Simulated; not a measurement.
# La3Ni2N3B2, r2SCAN: a self-consistent calculation at fixed positions

Program: an electronic-structure code (development build), plane waves with its own PAW datasets. The cell is a slab in vacuum. It was generated, and needn't be a real material.

## Input

Lengths are in Å, energies in eV and positions fractional. Keys for the starting density, mixing and convergence are left out.

```yaml
crystal:
  lattice:
    - [3.866366, 0.0, 0.0]
    - [0.068162, 3.758478, 0.0]
    - [0.0, 0.0, 22.247348]
  atoms:
    - { symbol: La, position: [0.594968, 0.476192, 0.056703] }
    - { symbol: La, position: [0.092208, 0.946972, 0.282975] }
    - { symbol: Ni, position: [0.056134, 0.421682, 0.165084] }
    - { symbol: Ni, position: [0.596867, 0.931041, 0.172456] }
    - { symbol: "N", position: [0.567713, 0.449991, 0.284457] }
    - { symbol: "N", position: [0.06147, 0.94397, 0.053347] }
    - { symbol: La, position: [0.580198, 0.46401, 0.406782] }
    - { symbol: "N", position: [0.109869, 0.950196, 0.403925] }
    - { symbol: B, position: [0.561879, 0.412227, 0.221374] }
    - { symbol: B, position: [0.077115, 0.96562, 0.118177] }
kpoints:
  mp_grid: { grid: [5, 5, 1], shift: [0.0, 0.5, 0.0] }
magnetization:
  spin_polarized: false
scf:
  occupations: { method: fermi_dirac }
  lower_state_search: "off"
hamiltonian:
  pseudopotentials: { kind: paw }
  xc: r2scan
basis:
  ecutwfc: 500
```

## Result

- Free energy: -31961.1452 eV per cell, -3196.1145 eV per atom (its zero depends on the PAW datasets)
- Energy extrapolated to zero smearing: -31961.0677 eV per cell
- Valence electrons: 90
- k-points at the start of the run: 13
- Spin: not polarised

Electrons near each atom are the smooth valence density's integral over a sphere (radii in Å: La 1.40, Ni 1.38, N 1.02, B 1.15). The spheres may overlap, only waves up to 11 Å⁻¹ are summed, and the values aren't ionic charges.

| Atom | Electrons |
|---|---|
| La 1 | 8.21 |
| La 2 | 8.25 |
| Ni 3 | 17.89 |
| Ni 4 | 17.85 |
| N 5 | 5.06 |
| N 6 | 4.99 |
| La 7 | 8.15 |
| N 8 | 4.66 |
| B 9 | 3.46 |
| B 10 | 3.40 |

Long-wave Fourier components of the smooth valence density, as its integral over the cell times exp(-iG·r), in electrons:

| h k l | d, Å | Re | Im |
|---|---|---|---|
| 0 0 1 | 22.247 | 18.6 | -65.8 |
| 0 0 2 | 11.124 | -17.4 | -23.5 |
| 0 0 3 | 7.416 | -19.2 | -13.0 |
| 0 0 4 | 5.562 | -14.1 | 17.7 |
| 0 0 5 | 4.449 | 16.9 | 7.67 |
| 1 0 0 | 3.866 | 0.32 | 3.41 |
| 1 0 1 | 3.809 | 5.22 | 2.24 |
| 1 0 -1 | 3.809 | 0.35 | 3.03 |
| 0 1 0 | 3.759 | -0.84 | -0.12 |
| 0 0 6 | 3.708 | 11.9 | -5.38 |
| 0 1 1 | 3.706 | -0.37 | -0.47 |
| 0 1 -1 | 3.706 | 0.54 | 0.20 |
| 1 0 2 | 3.651 | 3.62 | -4.29 |
| 1 0 -2 | 3.651 | -3.55 | 2.81 |

This state isn't known to be the ground state.
